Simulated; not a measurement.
# La4Ni3O8, a composed functional: a self-consistent calculation at fixed positions

Program: an electronic-structure code (development build), plane waves with its own PAW datasets. The cell matches entry 4339333 of the Crystallography Open Database, at 1.050 times its volume per atom.

## Input

Lengths are in Å, energies in eV and positions fractional. Keys for the starting density, mixing and convergence are left out.

```yaml
crystal:
  lattice:
    - [-2.01771706, 2.01771706, 13.26518227]
    - [2.01771706, -2.01771706, 13.26518227]
    - [2.01771706, 2.01771706, -13.26518227]
  atoms:
    - { symbol: La, position: [0.43296, 0.43296, 0.0] }
    - { symbol: La, position: [0.56704, 0.56704, 0.0] }
    - { symbol: La, position: [0.29976, 0.29976, 0.0] }
    - { symbol: La, position: [0.70024, 0.70024, 0.0] }
    - { symbol: Ni, position: [0.0, 0.0, 0.0] }
    - { symbol: Ni, position: [0.12497, 0.12497, 0.0] }
    - { symbol: Ni, position: [0.87503, 0.87503, 0.0] }
    - { symbol: O, position: [0.5, 0.0, 0.5] }
    - { symbol: O, position: [0.0, 0.5, 0.5] }
    - { symbol: O, position: [0.62558, 0.12558, 0.5] }
    - { symbol: O, position: [0.12558, 0.62558, 0.5] }
    - { symbol: O, position: [0.37442, 0.87442, 0.5] }
    - { symbol: O, position: [0.87442, 0.37442, 0.5] }
    - { symbol: O, position: [0.75, 0.25, 0.5] }
    - { symbol: O, position: [0.25, 0.75, 0.5] }
kpoints:
  mp_grid: { grid: [5, 5, 6], shift: [0.5, 0.5, 0.5] }
magnetization:
  spin_polarized: false
scf:
  occupations: { method: gaussian, width: 0.178 }
  lower_state_search: "off"
hamiltonian:
  pseudopotentials: { kind: paw }
  xc:
    exchange: { pbe: { weight: 1.0, kappa: 1.199, mu: 0.2039 } }
    correlation: pbe
basis:
  ecutwfc: 420
```

## Result

- Free energy: -47022.7273 eV per cell, -3134.8485 eV per atom (its zero depends on the PAW datasets)
- Energy extrapolated to zero smearing: -47022.6929 eV per cell
- Valence electrons: 146
- k-points at the start of the run: 45
- Spin: not polarised

Electrons near each atom are the smooth valence density's integral over a sphere (radii in Å: La 1.40, Ni 1.38, O 0.95). The spheres may overlap, only waves up to 11 Å⁻¹ are summed, and the values aren't ionic charges.

| Atom | Electrons |
|---|---|
| La 1 | 8.21 |
| La 2 | 8.21 |
| La 3 | 8.23 |
| La 4 | 8.23 |
| Ni 5 | 17.74 |
| Ni 6 | 17.75 |
| Ni 7 | 17.75 |
| O 8 | 5.64 |
| O 9 | 5.64 |
| O 10 | 5.65 |
| O 11 | 5.65 |
| O 12 | 5.65 |
| O 13 | 5.65 |
| O 14 | 5.68 |
| O 15 | 5.68 |

Long-wave Fourier components of the smooth valence density, as its integral over the cell times exp(-iG·r), in electrons:

| h k l | d, Å | Re | Im |
|---|---|---|---|
| 1 1 -1 | 13.265 | 14.5 | 0.00 |
| 2 2 -2 | 6.633 | -13.2 | 0.00 |
| 3 3 -3 | 4.422 | 8.89 | 0.00 |
| 0 1 0 | 3.990 | 22.0 | 0.00 |
| 0 1 -1 | 3.990 | 22.0 | 0.00 |
| 1 0 0 | 3.990 | 22.0 | 0.00 |
| 1 0 -1 | 3.990 | 22.0 | 0.00 |
| 1 2 -2 | 3.671 | -0.56 | 0.00 |
| 1 2 -1 | 3.671 | -0.56 | 0.00 |
| 2 1 -2 | 3.671 | -0.56 | 0.00 |
| 2 1 -1 | 3.671 | -0.56 | 0.00 |
| 4 4 -4 | 3.316 | 63.8 | 0.00 |
| 2 3 -2 | 3.212 | -10.3 | 0.00 |
| 3 2 -2 | 3.212 | -10.3 | 0.00 |

This state isn't known to be the ground state.
